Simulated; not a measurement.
# In2Br6, a composed functional: a self-consistent calculation at fixed positions

Program: an electronic-structure code (development build), plane waves with its own PAW datasets. The cell is strained, with displaced atoms. It was generated, and needn't be a real material.

## Input

Lengths are in Å, energies in eV and positions fractional. Keys for the starting density, mixing and convergence are left out.

```yaml
crystal:
  lattice:
    - [6.709976, -0.016678, -0.059745]
    - [3.369594, -5.739782, -0.077888]
    - [2.23556, -0.057156, -6.356817]
  atoms:
    - { symbol: In, position: [0.183843, 0.637496, 0.981113] }
    - { symbol: In, position: [0.826457, 0.325233, 0.998694] }
    - { symbol: Br, position: [0.223704, 0.987375, 0.786066] }
    - { symbol: Br, position: [0.763516, 0.008493, 0.253869] }
    - { symbol: Br, position: [0.911053, 0.647509, 0.796357] }
    - { symbol: Br, position: [0.438408, 0.627073, 0.24369] }
    - { symbol: Br, position: [0.08897, 0.338765, 0.225244] }
    - { symbol: Br, position: [0.570446, 0.337348, 0.754157] }
kpoints:
  mp_grid: { grid: [3, 3, 3], shift: [0.0, 0.0, 0.0] }
magnetization:
  spin_polarized: false
scf:
  occupations: { method: tetrahedron }
  lower_state_search: "off"
hamiltonian:
  pseudopotentials: { kind: paw }
  xc: { exchange: rpbe, correlation: none }
basis:
  ecutwfc: 420
```

## Result

- Free energy: -27529.8884 eV per cell, -3441.2361 eV per atom (its zero depends on the PAW datasets)
- Valence electrons: 68
- k-points at the start of the run: 14
- Spin: not polarised

Electrons near each atom are the smooth valence density's integral over a sphere (radii in Å: In 1.40, Br 1.40). The spheres may overlap, only waves up to 11 Å⁻¹ are summed, and the values aren't ionic charges.

| Atom | Electrons |
|---|---|
| In 1 | 11.51 |
| In 2 | 11.49 |
| Br 3 | 6.16 |
| Br 4 | 6.11 |
| Br 5 | 6.20 |
| Br 6 | 6.13 |
| Br 7 | 6.15 |
| Br 8 | 6.15 |

Long-wave Fourier components of the smooth valence density, as the integral over the cell of the density times exp(-iG·r), in electrons:

| h k l | d, Å | Re | Im |
|---|---|---|---|
| 0 0 1 | 6.336 | 26.1 | 0.91 |
| 0 1 0 | 5.731 | -13.7 | -2.28 |
| 1 0 0 | 5.530 | 9.70 | 0.05 |
| 1 1 0 | 5.526 | 12.3 | 1.41 |
| 1 1 1 | 4.988 | 8.76 | 0.39 |
| 1 0 1 | 4.935 | 12.1 | -0.23 |
| 0 1 1 | 4.285 | -12.3 | -1.08 |
| 0 1 -1 | 4.216 | -9.18 | -0.38 |
| 1 0 -1 | 3.672 | 7.41 | -1.62 |
| 1 1 -1 | 3.648 | 7.59 | -0.67 |
| 2 1 1 | 3.309 | 17.3 | 1.85 |
| 1 -1 0 | 3.269 | -14.0 | 2.15 |
| 1 2 0 | 3.267 | -13.7 | -3.20 |
| 1 1 2 | 3.203 | 4.66 | 0.37 |

This state isn't known to be the ground state.
